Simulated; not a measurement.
# K2Te8Sc2, a composed functional: a self-consistent calculation at fixed positions

Program: an electronic-structure code (development build), plane waves with its own PAW datasets. The cell is a known structure type with other elements put in, at an estimated volume. It was generated, and needn't be a real material.

## Input

Lengths are in Å, energies in eV and positions fractional. Keys for the starting density, mixing and convergence are left out.

```yaml
crystal:
  lattice:
    - [6.761096, 0.0, 0.0]
    - [0.0, 6.761096, 0.0]
    - [0.0, 0.0, 8.571762]
  atoms:
    - { symbol: K, position: [0.25, 0.25, 0.0] }
    - { symbol: K, position: [0.75, 0.75, 0.0] }
    - { symbol: Te, position: [0.6065, 0.1065, 0.28849] }
    - { symbol: Te, position: [0.3935, 0.6065, 0.28849] }
    - { symbol: Te, position: [0.8935, 0.3935, 0.28849] }
    - { symbol: Te, position: [0.1065, 0.8935, 0.28849] }
    - { symbol: Te, position: [0.6065, 0.3935, 0.71151] }
    - { symbol: Te, position: [0.3935, 0.8935, 0.71151] }
    - { symbol: Te, position: [0.8935, 0.1065, 0.71151] }
    - { symbol: Te, position: [0.1065, 0.6065, 0.71151] }
    - { symbol: Sc, position: [0.25, 0.25, 0.5] }
    - { symbol: Sc, position: [0.75, 0.75, 0.5] }
kpoints:
  mp_grid: { grid: [3, 3, 2], shift: [0.0, 0.0, 0.0] }
magnetization:
  spin_polarized: false
scf:
  occupations: { method: cold, width: 0.0112 }
  lower_state_search: "off"
hamiltonian:
  pseudopotentials: { kind: paw }
  xc: { exchange: r2scan, correlation: pbe }
basis:
  ecutwfc: 500
```

## Result

- Free energy: -63333.2448 eV per cell, -5277.7704 eV per atom (its zero depends on the PAW datasets)
- Energy extrapolated to zero smearing: -63333.2448 eV per cell
- Valence electrons: 168
- k-points at the start of the run: 6
- Spin: not polarised

Electrons near each atom are the smooth valence density's integral over a sphere (radii in Å: K 1.40, Te 1.40, Sc 1.40). The spheres may overlap, only waves up to 11 Å⁻¹ are summed, and the values aren't ionic charges.

| Atom | Electrons |
|---|---|
| K 1 | 7.83 |
| K 2 | 7.83 |
| Te 3 | 14.12 |
| Te 4 | 14.12 |
| Te 5 | 14.12 |
| Te 6 | 14.12 |
| Te 7 | 14.12 |
| Te 8 | 14.12 |
| Te 9 | 14.12 |
| Te 10 | 14.12 |
| Sc 11 | 9.20 |
| Sc 12 | 9.20 |

Long-wave Fourier components of the smooth valence density, as its integral over the cell times exp(-iG·r), in electrons:

| h k l | d, Å | Re | Im |
|---|---|---|---|
| 0 0 1 | 8.572 | -32.1 | 0.00 |
| 1 1 0 | 4.781 | 8.52 | 0.00 |
| 1 -1 0 | 4.781 | -8.52 | 0.00 |
| 0 0 2 | 4.286 | -56.0 | 0.00 |
| 1 1 1 | 4.175 | -5.82 | 0.00 |
| 1 1 -1 | 4.175 | -5.82 | 0.00 |
| 1 -1 1 | 4.175 | 5.82 | 0.00 |
| 1 -1 -1 | 4.175 | 5.82 | 0.00 |
| 0 2 0 | 3.381 | -5.42 | 0.00 |
| 2 0 0 | 3.381 | -5.42 | 0.00 |
| 1 1 2 | 3.191 | -50.2 | 0.00 |
| 1 1 -2 | 3.191 | -50.2 | 0.00 |
| 1 -1 2 | 3.191 | 50.2 | 0.00 |
| 1 -1 -2 | 3.191 | 50.2 | 0.00 |

This state isn't known to be the ground state.
